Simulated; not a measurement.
# N2Ce2, r2SCAN: a self-consistent calculation at fixed positions

Program: an electronic-structure code (development build), plane waves with its own PAW datasets. The cell is a known structure type with other elements put in, at an estimated volume. It was generated, and needn't be a real material.

## Input

Lengths are in Å, energies in eV and positions fractional. Keys for the starting density, mixing and convergence are left out.

```yaml
crystal:
  lattice:
    - [2.63406029, 2.63406029, 5.26812057]
    - [-2.63406029, 2.63406029, 0.0]
    - [2.63406029, 2.63406029, 0.0]
  atoms:
    - { symbol: "N", position: [0.0, 0.0, 0.0] }
    - { symbol: "N", position: [0.5, 0.5, 0.0] }
    - { symbol: Ce, position: [0.0, 0.5, 0.5] }
    - { symbol: Ce, position: [0.5, 0.0, 0.5] }
kpoints:
  mp_grid: { grid: [4, 5, 6], shift: [0.5, 0.0, 0.0] }
magnetization:
  spin_polarized: true
scf:
  occupations: { method: fermi_dirac }
hamiltonian:
  pseudopotentials: { kind: paw }
  xc: r2scan
basis:
  ecutwfc: 500
```

## Result

- Free energy: -13955.6044 eV per cell, -3488.9011 eV per atom (its zero depends on the PAW datasets)
- Energy extrapolated to zero smearing: -13955.5554 eV per cell
- Valence electrons: 34
- k-points at the start of the run: 36
- Spin: collinear
- Total spin moment of the cell: about 1.7 μB

Electrons near each atom are the smooth valence density's integral over a sphere (radii in Å: N 1.02, Ce 1.40). The spheres may overlap, only waves up to 11 Å⁻¹ are summed, and the values aren't ionic charges. The spin moments are the program's own, from other spheres that don't overlap.

| Atom | Electrons | Spin moment, μB |
|---|---|---|
| N 1 | 4.74 | -0.06 |
| N 2 | 4.74 | -0.06 |
| Ce 3 | 9.29 | 0.76 |
| Ce 4 | 9.29 | 0.76 |

Long-wave Fourier components of the smooth valence density, as its integral over the cell times exp(-iG·r), in electrons:

| h k l | d, Å | Re | Im |
|---|---|---|---|
| 2 0 1 | 3.042 | -2.23 | 0.00 |
| 0 0 1 | 3.042 | -2.23 | 0.00 |
| 1 1 0 | 3.042 | -2.23 | 0.00 |
| 1 -1 0 | 3.042 | -2.23 | 0.00 |
| 1 1 1 | 2.634 | 13.4 | 0.00 |
| 1 -1 1 | 2.634 | 13.4 | 0.00 |
| 2 0 0 | 2.634 | 13.4 | 0.00 |
| 0 2 0 | 1.863 | 5.48 | 0.00 |
| 2 0 2 | 1.863 | 5.48 | 0.00 |
| 3 1 1 | 1.863 | 5.48 | 0.00 |
| 3 -1 1 | 1.863 | 5.48 | 0.00 |
| 1 1 -1 | 1.863 | 5.48 | 0.00 |
| 1 -1 -1 | 1.863 | 5.48 | 0.00 |
| 0 2 1 | 1.588 | 2.05 | 0.00 |

This state isn't known to be the ground state. An open f shell has many self-consistent states, and a run often ends in a higher one.
